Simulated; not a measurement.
# O7Zn2V2, r2SCAN: a self-consistent calculation at fixed positions

Program: an electronic-structure code (development build), plane waves with its own PAW datasets. The cell is strained, with displaced atoms. It was generated, and needn't be a real material.

## Input

Lengths are in Å, energies in eV and positions fractional. Keys for the starting density, mixing and convergence are left out.

```yaml
crystal:
  lattice:
    - [3.55800616, 4.21871359, 0.04631304]
    - [3.57985925, -4.23666443, 0.01420447]
    - [1.58290754, -0.02226736, -4.83034728]
  atoms:
    - { symbol: O, position: [0.40650174, 0.40955882, 0.79366893] }
    - { symbol: O, position: [0.59302758, 0.59510699, 0.21878091] }
    - { symbol: O, position: [0.37671691, 0.07055511, 0.28562473] }
    - { symbol: O, position: [0.9357329, 0.63066349, 0.7048133] }
    - { symbol: O, position: [0.621757, 0.92530445, 0.70893447] }
    - { symbol: O, position: [0.05596853, 0.3648908, 0.30080163] }
    - { symbol: Zn, position: [0.3157078, 0.68048952, 0.5076709] }
    - { symbol: Zn, position: [0.69150906, 0.31077323, 0.5013138] }
    - { symbol: V, position: [0.21207061, 0.21659329, 0.08106904] }
    - { symbol: V, position: [0.78482223, 0.79193117, 0.90313091] }
    - { symbol: O, position: [0.99970755, 0.002291, 0.99643822] }
kpoints:
  mp_grid: { grid: [4, 4, 4], shift: [0.0, 0.0, 0.0] }
magnetization:
  spin_polarized: false
scf:
  occupations: { method: fermi_dirac }
  lower_state_search: "off"
hamiltonian:
  pseudopotentials: { kind: paw }
  xc: r2scan
basis:
  ecutwfc: 500
```

## Result

- Free energy: -16470.8695 eV per cell, -1497.3518 eV per atom (its zero depends on the PAW datasets)
- Energy extrapolated to zero smearing: -16470.8695 eV per cell
- Valence electrons: 92
- k-points at the start of the run: 36
- Spin: not polarised

Electrons near each atom are the smooth valence density's integral over a sphere (radii in Å: O 0.95, Zn 1.40, V 1.40). The spheres may overlap, only waves up to 11 Å⁻¹ are summed, and the values aren't ionic charges.

| Atom | Electrons |
|---|---|
| O 1 | 5.79 |
| O 2 | 5.72 |
| O 3 | 5.72 |
| O 4 | 5.74 |
| O 5 | 5.81 |
| O 6 | 5.73 |
| Zn 7 | 11.12 |
| Zn 8 | 11.11 |
| V 9 | 14.98 |
| V 10 | 15.00 |
| O 11 | 5.88 |

Long-wave Fourier components of the smooth valence density, as the integral over the cell of the density times exp(-iG·r), in electrons:

| h k l | d, Å | Re | Im |
|---|---|---|---|
| 0 1 0 | 5.306 | -4.43 | -0.27 |
| 1 0 0 | 5.293 | -4.33 | 0.45 |
| 0 0 1 | 4.843 | -0.36 | 1.38 |
| 1 -1 0 | 4.228 | 14.8 | 1.61 |
| 0 1 1 | 4.104 | -2.18 | -0.47 |
| 1 0 1 | 4.073 | -1.74 | -0.91 |
| 1 1 0 | 3.401 | -7.34 | -0.29 |
| 1 1 1 | 3.292 | -39.7 | 0.25 |
| 1 0 -1 | 3.221 | 24.7 | -0.89 |
| 0 1 -1 | 3.212 | 27.6 | -0.61 |
| 1 -1 -1 | 3.197 | 35.4 | -0.83 |
| 1 -1 1 | 3.173 | 34.1 | 0.31 |
| 0 2 0 | 2.653 | -12.4 | 0.01 |
| 2 0 0 | 2.647 | -10.9 | 0.59 |

This state isn't known to be the ground state.
